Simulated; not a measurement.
# ScCu2Ge, a composed functional: a self-consistent calculation at fixed positions

Program: an electronic-structure code (development build), plane waves with its own PAW datasets. The cell is a known structure type with other elements put in, then strained and with its atoms displaced. It was generated, and needn't be a real material.

## Input

Lengths are in Å, energies in eV and positions fractional. Keys for the starting density, mixing and convergence are left out.

```yaml
crystal:
  lattice:
    - [-0.037388, 3.284201, 3.227973]
    - [3.050732, 0.106686, 3.083899]
    - [3.207681, 3.297076, -0.050262]
  atoms:
    - { symbol: Sc, position: [0.474631, 0.554378, 0.508139] }
    - { symbol: Cu, position: [0.251331, 0.258466, 0.233096] }
    - { symbol: Cu, position: [0.746306, 0.709682, 0.793243] }
    - { symbol: Ge, position: [0.980209, 0.017688, 0.996843] }
kpoints:
  mp_grid: { grid: [3, 3, 3], shift: [0, 0, 0] }
magnetization:
  spin_polarized: false
scf:
  occupations: { method: fermi_dirac }
hamiltonian:
  pseudopotentials: { kind: paw }
  xc: { preset: r2scan0, exx: 0.234 }
basis:
  ecutwfc: 500
```

## Result

The hybrid ran on the mesh above. Its free energy and density were then corrected to a 5×5×5 mesh, by adding the change that an r2SCAN run showed between the two meshes.

- Free energy: -19701.0352 eV per cell, -4925.2588 eV per atom (its zero depends on the PAW datasets)
- Valence electrons: 63
- k-points at the start of the run: 14
- Spin: not polarised

Electrons near each atom are the smooth valence density's integral over a sphere (radii in Å: Sc 1.40, Cu 1.40, Ge 1.40). The spheres may overlap, only waves up to 11 Å⁻¹ are summed, and the values aren't ionic charges.

| Atom | Electrons |
|---|---|
| Sc 1 | 9.53 |
| Cu 2 | 18.57 |
| Cu 3 | 18.58 |
| Ge 4 | 12.86 |

Long-wave Fourier components of the smooth valence density, as its integral over the cell times exp(-iG·r), in electrons:

| h k l | d, Å | Re | Im |
|---|---|---|---|
| 0 0 1 | 3.766 | 9.44 | 0.10 |
| 1 0 0 | 3.745 | 2.95 | 0.16 |
| 1 1 1 | 3.683 | 3.04 | 2.05 |
| 0 1 0 | 3.523 | -0.91 | 0.74 |
| 1 0 1 | 3.234 | -13.1 | 4.43 |
| 1 1 0 | 3.175 | -13.0 | -4.27 |
| 0 1 1 | 3.142 | -14.0 | -3.95 |
| 1 0 -1 | 2.306 | 37.4 | 4.08 |
| 2 1 1 | 2.302 | 38.1 | 1.73 |
| 1 1 2 | 2.299 | 37.3 | -2.34 |
| 0 1 -1 | 2.232 | 35.2 | 1.93 |
| 1 -1 0 | 2.211 | 35.9 | 1.73 |
| 1 2 1 | 2.167 | 35.2 | 0.01 |
| 2 1 2 | 1.968 | 7.44 | 1.53 |

This state isn't known to be the ground state.
